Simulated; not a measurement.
# O8TaRb3, PBE: a self-consistent calculation at fixed positions

Program: an electronic-structure code (development build), plane waves with its own PAW datasets. The cell matches entry 1539332 of the Crystallography Open Database, at 0.978 times its volume per atom.

## Input

Lengths are in Å, energies in eV and positions fractional. Keys for the starting density, mixing and convergence are left out.

```yaml
crystal:
  lattice:
    - [-3.503337, 3.503337, 4.004522]
    - [3.503337, -3.503337, 4.004522]
    - [3.503337, 3.503337, -4.004522]
  atoms:
    - { symbol: O, position: [0.339, 0.339, 0.272] }
    - { symbol: O, position: [0.661, 0.933, 0.0] }
    - { symbol: O, position: [0.067, 0.067, 0.728] }
    - { symbol: O, position: [0.933, 0.661, 0.0] }
    - { symbol: Ta, position: [0.0, 0.0, 0.0] }
    - { symbol: Rb, position: [0.5, 0.5, 0.0] }
    - { symbol: O, position: [0.272, 0.272, 0.428] }
    - { symbol: O, position: [0.728, 0.156, 0.0] }
    - { symbol: O, position: [0.844, 0.844, 0.572] }
    - { symbol: O, position: [0.156, 0.728, 0.0] }
    - { symbol: Rb, position: [0.75, 0.25, 0.5] }
    - { symbol: Rb, position: [0.25, 0.75, 0.5] }
kpoints:
  mp_grid: { grid: [4, 4, 4], shift: [0.5, 0.5, 0.5] }
magnetization:
  spin_polarized: false
scf:
  occupations: { method: fermi_dirac }
  lower_state_search: "off"
hamiltonian:
  pseudopotentials: { kind: paw }
  xc: pbe
basis:
  ecutwfc: 420
```

## Result

- Free energy: -24269.3687 eV per cell, -2022.4474 eV per atom (its zero depends on the PAW datasets)
- Energy extrapolated to zero smearing: -24269.3687 eV per cell
- Valence electrons: 88
- k-points at the start of the run: 11
- Spin: not polarised

Electrons near each atom are the smooth valence density's integral over a sphere (radii in Å: O 0.95, Ta 1.40, Rb 1.40). The spheres may overlap, only waves up to 11 Å⁻¹ are summed, and the values aren't ionic charges.

| Atom | Electrons |
|---|---|
| O 1 | 5.80 |
| O 2 | 5.80 |
| O 3 | 5.80 |
| O 4 | 5.80 |
| Ta 5 | 11.33 |
| Rb 6 | 7.50 |
| O 7 | 5.77 |
| O 8 | 5.77 |
| O 9 | 5.77 |
| O 10 | 5.77 |
| Rb 11 | 7.51 |
| Rb 12 | 7.51 |

Long-wave Fourier components of the smooth valence density, as its integral over the cell times exp(-iG·r), in electrons:

| h k l | d, Å | Re | Im |
|---|---|---|---|
| 0 1 0 | 5.274 | 11.8 | 0.00 |
| 0 1 -1 | 5.274 | 11.8 | 0.00 |
| 1 0 0 | 5.274 | 11.8 | 0.00 |
| 1 0 -1 | 5.274 | 11.8 | 0.00 |
| 0 0 1 | 4.955 | 13.4 | 0.00 |
| 1 -1 0 | 4.955 | 13.4 | 0.00 |
| 1 1 -1 | 4.005 | 0.95 | 0.00 |
| 1 -1 1 | 3.503 | 2.65 | 0.00 |
| 1 -1 -1 | 3.503 | 2.65 | 0.00 |
| 0 2 -1 | 3.114 | 13.9 | -16.8 |
| 1 1 0 | 3.114 | 13.9 | 16.8 |
| 1 1 -2 | 3.114 | 13.9 | 16.8 |
| 2 0 -1 | 3.114 | 13.9 | -16.8 |
| 0 1 1 | 2.918 | -1.41 | 14.8 |

This state isn't known to be the ground state.
